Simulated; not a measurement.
# MnPt3, a composed functional: a self-consistent calculation at fixed positions

Program: an electronic-structure code (development build), plane waves with its own PAW datasets. The cell is strained, with displaced atoms. It was generated, and needn't be a real material.

## Input

Lengths are in Å, energies in eV and positions fractional. Keys for the starting density, mixing and convergence are left out.

```yaml
crystal:
  lattice:
    - [3.891138, -0.018887, 0.004764]
    - [-0.018887, 3.861819, 0.030065]
    - [0.004764, 0.030065, 3.955177]
  atoms:
    - { symbol: Mn, position: [0.95871, 0.986328, 0.984673], spin: 4.5 }
    - { symbol: Pt, position: [0.954596, 0.487444, 0.475858] }
    - { symbol: Pt, position: [0.479753, 0.031561, 0.496615] }
    - { symbol: Pt, position: [0.479482, 0.499633, 0.003603] }
kpoints:
  mp_grid: { grid: [3, 3, 3], shift: [0, 0, 0] }
magnetization:
  spin_polarized: true
scf:
  occupations: { method: methfessel_paxton, width: 0.031 }
hamiltonian:
  pseudopotentials: { kind: paw }
  xc: { preset: r2scan0, exx: 0.154 }
basis:
  ecutwfc: 500
```

## Result

The hybrid ran on the mesh above. Its free energy and density were then corrected to a 5×5×5 mesh, by adding the change that an r2SCAN run showed between the two meshes.

- Free energy: -41508.8231 eV per cell, -10377.2058 eV per atom (its zero depends on the PAW datasets)
- Valence electrons: 69
- k-points at the start of the run: 14
- Spin: collinear
- Total spin moment of the cell: about 5.1 μB

Electrons near each atom are the smooth valence density's integral over a sphere (radii in Å: Mn 1.40, Pt 1.40). The spheres may overlap, only waves up to 11 Å⁻¹ are summed, and the values aren't ionic charges. The spin moments are the program's own, from other spheres that don't overlap.

| Atom | Electrons | Spin moment, μB |
|---|---|---|
| Mn 1 | 14.29 | 4.20 |
| Pt 2 | 17.21 | 0.18 |
| Pt 3 | 17.21 | 0.17 |
| Pt 4 | 17.19 | 0.19 |

Long-wave Fourier components of the smooth valence density, as its integral over the cell times exp(-iG·r), in electrons:

| h k l | d, Å | Re | Im |
|---|---|---|---|
| 0 0 1 | 3.955 | -1.36 | -1.45 |
| 1 0 0 | 3.891 | -2.14 | 3.38 |
| 0 1 0 | 3.861 | -1.65 | -2.64 |
| 0 1 1 | 2.784 | -0.53 | 6.10 |
| 1 0 1 | 2.777 | 0.02 | -0.41 |
| 1 0 -1 | 2.770 | -0.23 | -0.19 |
| 1 -1 0 | 2.754 | 0.27 | -2.29 |
| 0 1 -1 | 2.742 | 0.00 | 1.10 |
| 1 1 0 | 2.728 | -0.15 | 1.77 |
| 1 -1 -1 | 2.270 | 31.4 | 4.57 |
| 1 1 1 | 2.259 | 29.8 | 7.88 |
| 1 -1 1 | 2.251 | 30.2 | 8.35 |
| 1 1 -1 | 2.232 | 30.6 | 4.12 |
| 0 0 2 | 1.977 | 25.7 | 3.27 |

This state isn't known to be the ground state.
